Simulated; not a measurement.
# Th2Cl8, r2SCAN: a self-consistent calculation at fixed positions

Program: an electronic-structure code (development build), plane waves with its own PAW datasets. The cell is a known structure type with other elements put in, at an estimated volume. It was generated, and needn't be a real material.

## Input

Lengths are in Å, energies in eV and positions fractional. Keys for the starting density, mixing and convergence are left out.

```yaml
crystal:
  lattice:
    - [-4.246599, 4.246599, 3.764732]
    - [4.246599, -4.246599, 3.764732]
    - [4.246599, 4.246599, -3.764732]
  atoms:
    - { symbol: Th, position: [0.0, 0.0, 0.0] }
    - { symbol: Th, position: [0.75, 0.25, 0.5] }
    - { symbol: Cl, position: [0.195, 0.917, 0.278] }
    - { symbol: Cl, position: [0.667, 0.889, 0.222] }
    - { symbol: Cl, position: [0.639, 0.917, 0.722] }
    - { symbol: Cl, position: [0.667, 0.445, 0.778] }
    - { symbol: Cl, position: [0.555, 0.333, 0.222] }
    - { symbol: Cl, position: [0.083, 0.805, 0.722] }
    - { symbol: Cl, position: [0.111, 0.333, 0.778] }
    - { symbol: Cl, position: [0.083, 0.361, 0.278] }
kpoints:
  mp_grid: { grid: [3, 3, 3], shift: [0.5, 0.5, 0.5] }
magnetization:
  spin_polarized: false
scf:
  occupations: { method: fermi_dirac }
  lower_state_search: "off"
hamiltonian:
  pseudopotentials: { kind: paw }
  xc: r2scan
basis:
  ecutwfc: 500
```

## Result

- Free energy: -35179.0762 eV per cell, -3517.9076 eV per atom (its zero depends on the PAW datasets)
- Energy extrapolated to zero smearing: -35179.0762 eV per cell
- Valence electrons: 80
- k-points at the start of the run: 6
- Spin: not polarised

Electrons near each atom are the smooth valence density's integral over a sphere (radii in Å: Th 1.40, Cl 1.28). The spheres may overlap, only waves up to 11 Å⁻¹ are summed, and the values aren't ionic charges.

| Atom | Electrons |
|---|---|
| Th 1 | 8.80 |
| Th 2 | 8.80 |
| Cl 3 | 6.36 |
| Cl 4 | 6.36 |
| Cl 5 | 6.36 |
| Cl 6 | 6.36 |
| Cl 7 | 6.36 |
| Cl 8 | 6.36 |
| Cl 9 | 6.36 |
| Cl 10 | 6.36 |

Long-wave Fourier components of the smooth valence density, as its integral over the cell times exp(-iG·r), in electrons:

| h k l | d, Å | Re | Im |
|---|---|---|---|
| 0 1 0 | 5.634 | 9.73 | -9.73 |
| 0 1 -1 | 5.634 | 9.73 | 9.73 |
| 1 0 0 | 5.634 | 9.73 | 9.73 |
| 1 0 -1 | 5.634 | 9.73 | -9.73 |
| 1 -1 1 | 4.247 | 13.8 | 0.00 |
| 1 -1 -1 | 4.247 | 13.8 | 0.00 |
| 2 -1 -1 | 3.391 | -0.02 | -0.02 |
| 0 1 1 | 3.391 | -0.02 | -0.02 |
| 0 1 -2 | 3.391 | -0.02 | 0.02 |
| 1 0 1 | 3.391 | -0.02 | 0.02 |
| 1 0 -2 | 3.391 | -0.02 | -0.02 |
| 1 -2 0 | 3.391 | -0.02 | 0.02 |
| 1 -2 1 | 3.391 | -0.02 | -0.02 |
| 2 -1 0 | 3.391 | -0.02 | 0.02 |

This state isn't known to be the ground state.
